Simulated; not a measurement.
# Ge4Pd3Ni, HSE06: a self-consistent calculation at fixed positions

Program: an electronic-structure code (development build), plane waves with its own PAW datasets. The cell is a crystal's, with a point defect. It was generated, and needn't be a real material.

## Input

Lengths are in Å, energies in eV and positions fractional. Keys for the starting density, mixing and convergence are left out.

```yaml
crystal:
  lattice:
    - [4.801325, -0.004201, 0.011071]
    - [-0.004201, 4.800226, 0.006981]
    - [0.011071, 0.006981, 4.800251]
  atoms:
    - { symbol: Ge, position: [0.844601, 0.895621, 0.812738] }
    - { symbol: Ge, position: [0.644762, 0.145006, 0.353271] }
    - { symbol: Ge, position: [0.328542, 0.652603, 0.128041] }
    - { symbol: Ge, position: [0.132792, 0.356122, 0.667498] }
    - { symbol: Pd, position: [0.164138, 0.154263, 0.155205] }
    - { symbol: Ni, position: [0.373188, 0.918162, 0.665467] }
    - { symbol: Pd, position: [0.673359, 0.392317, 0.84315] }
    - { symbol: Pd, position: [0.92313, 0.647817, 0.358148] }
kpoints:
  mp_grid: { grid: [2, 2, 2], shift: [0, 0, 0] }
magnetization:
  spin_polarized: false
scf:
  occupations: { method: fermi_dirac, width: 0.0141 }
hamiltonian:
  pseudopotentials: { kind: paw }
  xc: hse06
basis:
  ecutwfc: 420
```

## Result

The hybrid ran on the mesh above. Its free energy and density were then corrected to a 4×4×4 mesh, by adding the change that a PBE run showed between the two meshes.

- Free energy: -43948.1053 eV per cell, -5493.5132 eV per atom (its zero depends on the PAW datasets)
- Valence electrons: 128
- k-points at the start of the run: 8
- Spin: not polarised

Electrons near each atom are the smooth valence density's integral over a sphere (radii in Å: Ge 1.40, Pd 1.40, Ni 1.38). The spheres may overlap, only waves up to 11 Å⁻¹ are summed, and the values aren't ionic charges.

| Atom | Electrons |
|---|---|
| Ge 1 | 13.29 |
| Ge 2 | 13.21 |
| Ge 3 | 13.36 |
| Ge 4 | 13.47 |
| Pd 5 | 17.75 |
| Ni 6 | 18.00 |
| Pd 7 | 17.72 |
| Pd 8 | 17.79 |

Long-wave Fourier components of the smooth valence density, as its integral over the cell times exp(-iG·r), in electrons:

| h k l | d, Å | Re | Im |
|---|---|---|---|
| 1 0 0 | 4.801 | 4.56 | -4.11 |
| 0 1 0 | 4.800 | 4.27 | -3.63 |
| 0 0 1 | 4.800 | -1.11 | 5.47 |
| 1 0 1 | 3.402 | -8.66 | -10.5 |
| 0 1 1 | 3.399 | -4.06 | 0.62 |
| 1 -1 0 | 3.398 | -9.13 | -7.37 |
| 1 1 0 | 3.392 | -7.02 | -4.43 |
| 0 1 -1 | 3.389 | -5.23 | -6.94 |
| 1 0 -1 | 3.387 | 3.93 | 5.51 |
| 1 1 1 | 2.777 | 30.3 | -5.35 |
| 1 -1 1 | 2.775 | 16.3 | 4.03 |
| 1 -1 -1 | 2.772 | 19.2 | 5.32 |
| 1 1 -1 | 2.763 | 10.1 | -5.26 |
| 2 0 0 | 2.401 | -15.3 | 2.04 |

This state isn't known to be the ground state.
